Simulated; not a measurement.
# Ba2Cd2Sb2F2, Hartree-Fock: a self-consistent calculation at fixed positions

Program: an electronic-structure code (development build), plane waves with its own PAW datasets. The cell is strained, with displaced atoms. It was generated, and needn't be a real material.

## Input

Lengths are in Å, energies in eV and positions fractional. Keys for the starting density, mixing and convergence are left out.

```yaml
crystal:
  lattice:
    - [4.56238, 0.04329, 0.009144]
    - [0.04329, 4.668647, 0.081766]
    - [0.019448, 0.173918, 9.928531]
  atoms:
    - { symbol: Ba, position: [0.243713, 0.197381, 0.381059] }
    - { symbol: Ba, position: [0.702898, 0.798682, 0.646493] }
    - { symbol: Cd, position: [0.243232, 0.793285, 0.004343] }
    - { symbol: Cd, position: [0.745677, 0.259823, 0.002986] }
    - { symbol: Sb, position: [0.244765, 0.24874, 0.817609] }
    - { symbol: Sb, position: [0.761609, 0.783354, 0.184547] }
    - { symbol: F, position: [0.245424, 0.756985, 0.4701] }
    - { symbol: F, position: [0.750554, 0.232422, 0.489021] }
kpoints:
  mp_grid: { grid: [3, 3, 1], shift: [0, 0, 0] }
magnetization:
  spin_polarized: false
scf:
  occupations: { method: fermi_dirac }
hamiltonian:
  pseudopotentials: { kind: paw }
  xc: hf
basis:
  ecutwfc: 420
```

## Result

The hybrid ran on the mesh above. Its free energy and density were then corrected to a 4×4×2 mesh, by adding the change that a PBE run showed between the two meshes.

- Free energy: -42614.7255 eV per cell, -5326.8407 eV per atom (its zero depends on the PAW datasets)
- Valence electrons: 104
- k-points at the start of the run: 5
- Spin: not polarised

Electrons near each atom are the smooth valence density's integral over a sphere (radii in Å: Ba 1.40, Cd 1.40, Sb 1.40, F 0.96). The spheres may overlap, only waves up to 11 Å⁻¹ are summed, and the values aren't ionic charges.

| Atom | Electrons |
|---|---|
| Ba 1 | 7.39 |
| Ba 2 | 7.27 |
| Cd 3 | 18.68 |
| Cd 4 | 18.66 |
| Sb 5 | 13.27 |
| Sb 6 | 13.23 |
| F 7 | 6.87 |
| F 8 | 6.86 |

Long-wave Fourier components of the smooth valence density, as its integral over the cell times exp(-iG·r), in electrons:

| h k l | d, Å | Re | Im |
|---|---|---|---|
| 0 0 1 | 9.924 | 24.4 | -1.76 |
| 0 0 2 | 4.962 | 28.8 | 2.27 |
| 0 1 0 | 4.666 | 10.7 | -0.85 |
| 1 0 0 | 4.562 | 0.23 | -0.32 |
| 0 1 1 | 4.280 | 14.9 | -2.22 |
| 0 1 -1 | 4.167 | -12.7 | 2.14 |
| 1 0 1 | 4.150 | 13.3 | -1.20 |
| 1 0 -1 | 4.139 | -10.7 | 2.48 |
| 0 1 2 | 3.460 | 23.7 | -3.58 |
| 1 0 2 | 3.364 | 23.6 | -0.03 |
| 1 0 -2 | 3.352 | -23.4 | -2.17 |
| 0 1 -2 | 3.341 | -18.5 | -0.90 |
| 0 0 3 | 3.308 | 5.69 | -7.73 |
| 1 1 0 | 3.293 | 13.4 | -2.30 |

This state isn't known to be the ground state.
